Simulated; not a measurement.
# PtNa2I6, PBE: a self-consistent calculation at fixed positions

Program: an electronic-structure code (development build), plane waves with its own PAW datasets. The cell is a known structure type with other elements put in, at an estimated volume. It was generated, and needn't be a real material.

## Input

Lengths are in Å, energies in eV and positions fractional. Keys for the starting density, mixing and convergence are left out.

```yaml
crystal:
  lattice:
    - [-4.339941, 4.339941, 4.462118]
    - [4.339941, -4.339941, 4.462118]
    - [4.339941, 4.339941, -4.462118]
  atoms:
    - { symbol: Pt, position: [0.0, 0.0, 0.0] }
    - { symbol: Na, position: [0.75, 0.25, 0.5] }
    - { symbol: Na, position: [0.25, 0.75, 0.5] }
    - { symbol: I, position: [0.79379, 0.79379, 0.58758] }
    - { symbol: I, position: [0.79379, 0.20621, 0.0] }
    - { symbol: I, position: [0.20621, 0.20621, 0.41242] }
    - { symbol: I, position: [0.20621, 0.79379, 0.0] }
    - { symbol: I, position: [0.65006, 0.65006, 0.0] }
    - { symbol: I, position: [0.34994, 0.34994, 0.0] }
kpoints:
  mp_grid: { grid: [3, 3, 3], shift: [0.5, 0.5, 0.5] }
magnetization:
  spin_polarized: false
scf:
  occupations: { method: cold, width: 0.1851 }
  lower_state_search: "off"
hamiltonian:
  pseudopotentials: { kind: paw }
  xc: pbe
total_charge: -1
basis:
  ecutwfc: 420
```

## Result

- Free energy: -60570.8541 eV per cell, -6730.0949 eV per atom (its zero depends on the PAW datasets)
- Energy extrapolated to zero smearing: -60570.8452 eV per cell
- Valence electrons: 139
- k-points at the start of the run: 6
- Spin: not polarised

Electrons near each atom are the smooth valence density's integral over a sphere (radii in Å: Pt 1.40, Na 1.40, I 1.40). The spheres may overlap, only waves up to 11 Å⁻¹ are summed, and the values aren't ionic charges.

| Atom | Electrons |
|---|---|
| Pt 1 | 17.25 |
| Na 2 | 8.07 |
| Na 3 | 8.07 |
| I 4 | 15.19 |
| I 5 | 15.19 |
| I 6 | 15.19 |
| I 7 | 15.19 |
| I 8 | 15.17 |
| I 9 | 15.17 |

Long-wave Fourier components of the smooth valence density, as its integral over the cell times exp(-iG·r), in electrons:

| h k l | d, Å | Re | Im |
|---|---|---|---|
| 0 1 0 | 6.222 | 14.5 | 0.00 |
| 0 1 -1 | 6.222 | 14.5 | 0.00 |
| 1 0 0 | 6.222 | 14.5 | 0.00 |
| 1 0 -1 | 6.222 | 14.5 | 0.00 |
| 0 0 1 | 6.138 | 33.9 | 0.00 |
| 1 -1 0 | 6.138 | 33.9 | 0.00 |
| 1 1 -1 | 4.462 | 43.4 | 0.00 |
| 1 -1 1 | 4.340 | 10.2 | 0.00 |
| 1 -1 -1 | 4.340 | 10.2 | 0.00 |
| 0 2 -1 | 3.609 | 22.6 | 0.00 |
| 1 1 0 | 3.609 | 22.6 | 0.00 |
| 1 1 -2 | 3.609 | 22.6 | 0.00 |
| 2 0 -1 | 3.609 | 22.6 | 0.00 |
| 0 1 1 | 3.560 | -11.8 | 0.00 |

This state isn't known to be the ground state.
